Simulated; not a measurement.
# BaFeO3, PBEsol with spin-orbit coupling: a self-consistent calculation at fixed positions

Program: an electronic-structure code (development build), plane waves with its own PAW datasets. The cell is a known structure type with other elements put in, at an estimated volume. It was generated, and needn't be a real material.

## Input

Lengths are in Å, energies in eV and positions fractional. Keys for the starting density, mixing and convergence are left out.

```yaml
crystal:
  lattice:
    - [3.97490978, 0.0, 0.0]
    - [0.0, 3.97490978, 0.0]
    - [0.0, 0.0, 3.97490978]
  atoms:
    - { symbol: Ba, position: [0.5, 0.5, 0.5] }
    - { symbol: Fe, position: [0.0, 0.0, 0.0], spin: 4, spin_axis: [0.0, 0.0, 1.0] }
    - { symbol: O, position: [0.0, 0.0, 0.5] }
    - { symbol: O, position: [0.5, 0.0, 0.0] }
    - { symbol: O, position: [0.0, 0.5, 0.0] }
kpoints:
  mp_grid: { grid: [5, 5, 5], shift: [0.5, 0.5, 0.5] }
magnetization:
  noncollinear: true
  spin_orbit: true
scf:
  occupations: { method: fermi_dirac, width: 0.0271 }
hamiltonian:
  pseudopotentials: { kind: paw_fr }
  xc: pbesol
basis:
  ecutwfc: 420
```

## Result

- Free energy: -12001.1817 eV per cell, -2400.2363 eV per atom (its zero depends on the PAW datasets)
- Energy extrapolated to zero smearing: -12001.1780 eV per cell
- Valence electrons: 44
- k-points at the start of the run: 18
- Spin: spinor wavefunctions
- Total spin moment of the cell: about (0.0, 0.0, 3.7) μB

Electrons near each atom are the smooth valence density's integral over a sphere (radii in Å: Ba 1.40, Fe 1.40, O 0.95). The spheres may overlap, only waves up to 11 Å⁻¹ are summed, and the values aren't ionic charges. The spin moments are the program's own, under a smooth weight round each atom that overlaps its neighbours', so an atom can show some of a neighbour's spin and they needn't add up to the total.

| Atom | Electrons | Spin moment (x, y, z), μB |
|---|---|---|
| Ba 1 | 7.44 | 0.00, 0.00, 0.02 |
| Fe 2 | 16.10 | 0.00, 0.00, 2.92 |
| O 3 | 5.60 | 0.00, 0.00, 0.40 |
| O 4 | 5.60 | 0.00, 0.00, 0.40 |
| O 5 | 5.60 | 0.00, 0.00, 0.40 |

Long-wave Fourier components of the smooth valence density, as its integral over the cell times exp(-iG·r), in electrons:

| h k l | d, Å | Re | Im |
|---|---|---|---|
| 0 0 1 | 3.975 | 12.6 | 0.00 |
| 0 1 0 | 3.975 | 12.6 | 0.00 |
| 1 0 0 | 3.975 | 12.6 | 0.00 |
| 0 1 1 | 2.811 | 9.50 | 0.00 |
| 0 1 -1 | 2.811 | 9.50 | 0.00 |
| 1 0 1 | 2.811 | 9.50 | 0.00 |
| 1 0 -1 | 2.811 | 9.50 | 0.00 |
| 1 1 0 | 2.811 | 9.50 | 0.00 |
| 1 -1 0 | 2.811 | 9.50 | 0.00 |
| 1 1 1 | 2.295 | -3.00 | 0.00 |
| 1 1 -1 | 2.295 | -3.00 | 0.00 |
| 1 -1 1 | 2.295 | -3.00 | 0.00 |
| 1 -1 -1 | 2.295 | -3.00 | 0.00 |
| 0 0 2 | 1.988 | 18.0 | 0.00 |

This state isn't known to be the ground state.
